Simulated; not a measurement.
# SmPd, HSE06: a self-consistent calculation at fixed positions

Program: an electronic-structure code (development build), plane waves with its own PAW datasets. The cell is a known structure type with other elements put in, at an estimated volume. It was generated, and needn't be a real material.

## Input

Lengths are in Å, energies in eV and positions fractional. Keys for the starting density, mixing and convergence are left out.

```yaml
crystal:
  lattice:
    - [3.55293014, 0.0, 0.0]
    - [0.0, 3.55293014, 0.0]
    - [0.0, 0.0, 3.55293014]
  atoms:
    - { symbol: Sm, position: [0.5, 0.5, 0.5], spin: 5.0 }
    - { symbol: Pd, position: [0.0, 0.0, 0.0], spin: 1.0 }
kpoints:
  mp_grid: { grid: [5, 5, 5], shift: [0, 0, 0] }
magnetization:
  spin_polarized: true
scf:
  occupations: { method: fermi_dirac, width: 0.0221 }
hamiltonian:
  pseudopotentials: { kind: paw }
  xc: hse06
basis:
  ecutwfc: 420
```

## Result

- Free energy: -15223.2334 eV per cell, -7611.6167 eV per atom (its zero depends on the PAW datasets)
- Energy extrapolated to zero smearing: -15223.2334 eV per cell
- Valence electrons: 34
- k-points at the start of the run: 10
- Spin: collinear
- Total spin moment of the cell: about 6.0 μB

Electrons near each atom are the smooth valence density's integral over a sphere (radii in Å: Sm 1.40, Pd 1.40). The spheres may overlap, only waves up to 11 Å⁻¹ are summed, and the values aren't ionic charges. The spin moments are the program's own, from other spheres that don't overlap.

| Atom | Electrons | Spin moment, μB |
|---|---|---|
| Sm 1 | 13.88 | 5.84 |
| Pd 2 | 17.35 | -0.04 |

Long-wave Fourier components of the smooth valence density, as the integral over the cell of the density times exp(-iG·r), in electrons:

| h k l | d, Å | Re | Im |
|---|---|---|---|
| 0 0 1 | 3.553 | 3.03 | 0.00 |
| 0 1 0 | 3.553 | 3.04 | 0.00 |
| 1 0 0 | 3.553 | 3.04 | 0.00 |
| 0 1 1 | 2.512 | 17.2 | 0.00 |
| 0 1 -1 | 2.512 | 17.2 | 0.00 |
| 1 0 1 | 2.512 | 17.2 | 0.00 |
| 1 0 -1 | 2.512 | 17.2 | 0.00 |
| 1 1 0 | 2.512 | 17.3 | 0.00 |
| 1 -1 0 | 2.512 | 17.3 | 0.00 |
| 1 1 1 | 2.051 | 2.11 | 0.00 |
| 1 1 -1 | 2.051 | 2.11 | 0.00 |
| 1 -1 1 | 2.051 | 2.11 | 0.00 |
| 1 -1 -1 | 2.051 | 2.11 | 0.00 |
| 0 0 2 | 1.776 | 10.3 | 0.00 |

A later search on this cell and these settings reached a state 24 meV per atom lower, so the state above isn't the ground state. A hybrid can settle in a wrong state on a partly filled d or f shell, so these values are doubtful.
